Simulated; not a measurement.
# Hg2Eu2, PBE: a self-consistent calculation at fixed positions

Program: an electronic-structure code (development build), plane waves with its own PAW datasets. The cell is strained, with displaced atoms. It was generated, and needn't be a real material.

## Input

Lengths are in Å, energies in eV and positions fractional. Keys for the starting density, mixing and convergence are left out.

```yaml
crystal:
  lattice:
    - [7.308481, 0.090004, -0.095531]
    - [0.045002, 3.882794, -0.070556]
    - [-0.047765, -0.070556, 3.752871]
  atoms:
    - { symbol: Hg, position: [0.241949, 0.499056, 0.509844] }
    - { symbol: Hg, position: [0.764668, 0.509249, 0.5022] }
    - { symbol: Eu, position: [0.006168, 0.9876, 0.99143] }
    - { symbol: Eu, position: [0.50198, 0.014648, 0.005775] }
kpoints:
  mp_grid: { grid: [3, 5, 5], shift: [0.0, 0.5, 0.0] }
magnetization:
  spin_polarized: false
scf:
  occupations: { method: fermi_dirac }
  lower_state_search: "off"
hamiltonian:
  pseudopotentials: { kind: paw }
  xc: pbe
basis:
  ecutwfc: 420
```

## Result

- Free energy: -45148.7460 eV per cell, -11287.1865 eV per atom (its zero depends on the PAW datasets)
- Energy extrapolated to zero smearing: -45147.9182 eV per cell
- Valence electrons: 74
- k-points at the start of the run: 38
- Spin: not polarised

Electrons near each atom are the smooth valence density's integral over a sphere (radii in Å: Hg 1.40, Eu 1.40). The spheres may overlap, only waves up to 11 Å⁻¹ are summed, and the values aren't ionic charges.

| Atom | Electrons |
|---|---|
| Hg 1 | 18.68 |
| Hg 2 | 18.66 |
| Eu 3 | 14.77 |
| Eu 4 | 14.73 |

Long-wave Fourier components of the smooth valence density, as its integral over the cell times exp(-iG·r), in electrons:

| h k l | d, Å | Re | Im |
|---|---|---|---|
| 1 0 0 | 7.305 | 2.61 | -0.45 |
| 0 1 0 | 3.880 | -6.58 | 0.62 |
| 0 0 1 | 3.750 | -6.49 | 1.32 |
| 2 0 0 | 3.653 | -6.17 | 0.04 |
| 1 1 0 | 3.460 | -2.81 | 1.68 |
| 1 -1 0 | 3.394 | -1.11 | -2.10 |
| 1 0 -1 | 3.371 | -2.64 | -1.28 |
| 1 0 1 | 3.303 | -1.25 | 0.74 |
| 0 1 -1 | 2.747 | 40.7 | -0.01 |
| 2 1 0 | 2.691 | 39.4 | -2.51 |
| 2 0 -1 | 2.650 | 38.9 | -1.10 |
| 0 1 1 | 2.649 | 39.0 | -1.39 |
| 2 -1 0 | 2.629 | 38.7 | -1.08 |
| 1 1 -1 | 2.601 | 2.77 | 0.43 |

This state isn't known to be the ground state.
